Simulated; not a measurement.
# OH2, a composed functional: a self-consistent calculation at fixed positions

Program: an electronic-structure code (development build), plane waves with its own PAW datasets. The system is an isolated atom, molecule or cluster in a periodic box.

## Input

Lengths are in Å, energies in eV and positions fractional. Keys for the starting density, mixing and convergence are left out.

```yaml
crystal:
  lattice:
    - [8.388575, 0.0, 0.0]
    - [0.0, 7.856541, 0.0]
    - [0.0, 0.0, 7.39987]
  atoms:
    - { symbol: O, position: [0.477140852, 0.44768522, 0.524686627] }
    - { symbol: H, position: [0.419291392, 0.55231478, 0.475313373] }
    - { symbol: H, position: [0.580708608, 0.448197233, 0.476654585] }
kpoints:
  mp_grid: { grid: [1, 1, 1], shift: [0, 0, 0] }
magnetization:
  spin_polarized: false
scf:
  occupations: { method: fermi_dirac }
hamiltonian:
  pseudopotentials: { kind: paw }
  xc:
    exchange: hjs_pbesol
    correlation: pbesol
    exx: { coeff: 0.167, omega: 0.227 }
total_charge: -1
basis:
  ecutwfc: 420
```

## Result

- Free energy: -595.3162 eV per cell, -198.4387 eV per atom (its zero depends on the PAW datasets)
- Valence electrons: 9
- k-points at the start of the run: 1
- Spin: not polarised

Electrons near each atom are the smooth valence density's integral over a sphere (radii in Å: O 0.95, H 0.66). The spheres may overlap, only waves up to 11 Å⁻¹ are summed, and the values aren't ionic charges.

| Atom | Electrons |
|---|---|
| O 1 | 5.95 |
| H 2 | 0.92 |
| H 3 | 1.13 |

Long-wave Fourier components of the smooth valence density, as its integral over the cell times exp(-iG·r), in electrons:

| h k l | d, Å | Re | Im |
|---|---|---|---|
| 1 0 0 | 8.389 | -7.40 | -0.87 |
| 0 1 0 | 7.856 | -7.19 | -1.94 |
| 0 0 1 | 7.400 | -7.44 | 0.70 |
| 1 1 0 | 5.734 | 6.52 | 2.67 |
| 1 -1 0 | 5.734 | 6.72 | -1.09 |
| 1 0 1 | 5.549 | 6.96 | 0.10 |
| 1 0 -1 | 5.549 | 6.73 | 1.56 |
| 0 1 1 | 5.387 | 6.90 | 1.18 |
| 0 1 -1 | 5.387 | 6.34 | 2.52 |
| 1 1 1 | 4.533 | -6.38 | -1.89 |
| 1 1 -1 | 4.533 | -5.65 | -3.10 |
| 1 -1 1 | 4.533 | -6.08 | 1.74 |
| 1 -1 -1 | 4.533 | -6.39 | 0.28 |
| 2 0 0 | 4.194 | 5.88 | 1.55 |

This state isn't known to be the ground state.
